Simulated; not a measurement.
# Pd2SmAl3, PBE: a self-consistent calculation at fixed positions

Program: an electronic-structure code (development build), plane waves with its own PAW datasets. The cell is strained, with displaced atoms. It was generated, and needn't be a real material.

## Input

Lengths are in Å, energies in eV and positions fractional. Keys for the starting density, mixing and convergence are left out.

```yaml
crystal:
  lattice:
    - [2.655082, 4.600013, -0.085715]
    - [-2.654137, 4.599467, -0.087325]
    - [0.001249, -0.07751, 4.315178]
  atoms:
    - { symbol: Pd, position: [0.342537, 0.37236, 0.00931] }
    - { symbol: Pd, position: [0.675908, 0.691948, 0.009963] }
    - { symbol: Sm, position: [0.945193, 0.06349, 0.998525] }
    - { symbol: Al, position: [0.446207, 0.528598, 0.534396] }
    - { symbol: Al, position: [0.491939, 0.036022, 0.506836] }
    - { symbol: Al, position: [0.98069, 0.482725, 0.502033] }
kpoints:
  mp_grid: { grid: [4, 4, 4], shift: [0.5, 0.5, 0.5] }
magnetization:
  spin_polarized: false
scf:
  occupations: { method: fermi_dirac }
  lower_state_search: "off"
hamiltonian:
  pseudopotentials: { kind: paw }
  xc: pbe
basis:
  ecutwfc: 420
```

## Result

- Free energy: -23802.4411 eV per cell, -3967.0735 eV per atom (its zero depends on the PAW datasets)
- Energy extrapolated to zero smearing: -23802.0438 eV per cell
- Valence electrons: 61
- k-points at the start of the run: 32
- Spin: not polarised

Electrons near each atom are the smooth valence density's integral over a sphere (radii in Å: Pd 1.40, Sm 1.40, Al 1.40). The spheres may overlap, only waves up to 11 Å⁻¹ are summed, and the values aren't ionic charges.

| Atom | Electrons |
|---|---|
| Pd 1 | 17.54 |
| Pd 2 | 17.45 |
| Sm 3 | 13.75 |
| Al 4 | 2.42 |
| Al 5 | 2.32 |
| Al 6 | 2.33 |

Long-wave Fourier components of the smooth valence density, as its integral over the cell times exp(-iG·r), in electrons:

| h k l | d, Å | Re | Im |
|---|---|---|---|
| 1 0 0 | 4.598 | -5.05 | 4.49 |
| 1 1 0 | 4.597 | -2.84 | 3.04 |
| 0 1 0 | 4.597 | -6.17 | -1.71 |
| 0 0 1 | 4.313 | 36.2 | -1.26 |
| 1 1 -1 | 3.205 | -1.18 | 1.46 |
| 0 1 -1 | 3.175 | -3.98 | -1.49 |
| 1 0 -1 | 3.174 | -3.07 | 3.33 |
| 1 0 1 | 3.118 | -2.88 | 4.56 |
| 0 1 1 | 3.116 | -3.54 | -0.03 |
| 1 1 1 | 3.089 | -1.09 | 3.12 |
| 2 1 0 | 2.655 | 26.8 | -4.65 |
| 1 -1 0 | 2.655 | 25.9 | 8.11 |
| 1 2 0 | 2.654 | 25.2 | -12.4 |
| 2 0 0 | 2.299 | -3.98 | 5.06 |

This state isn't known to be the ground state.
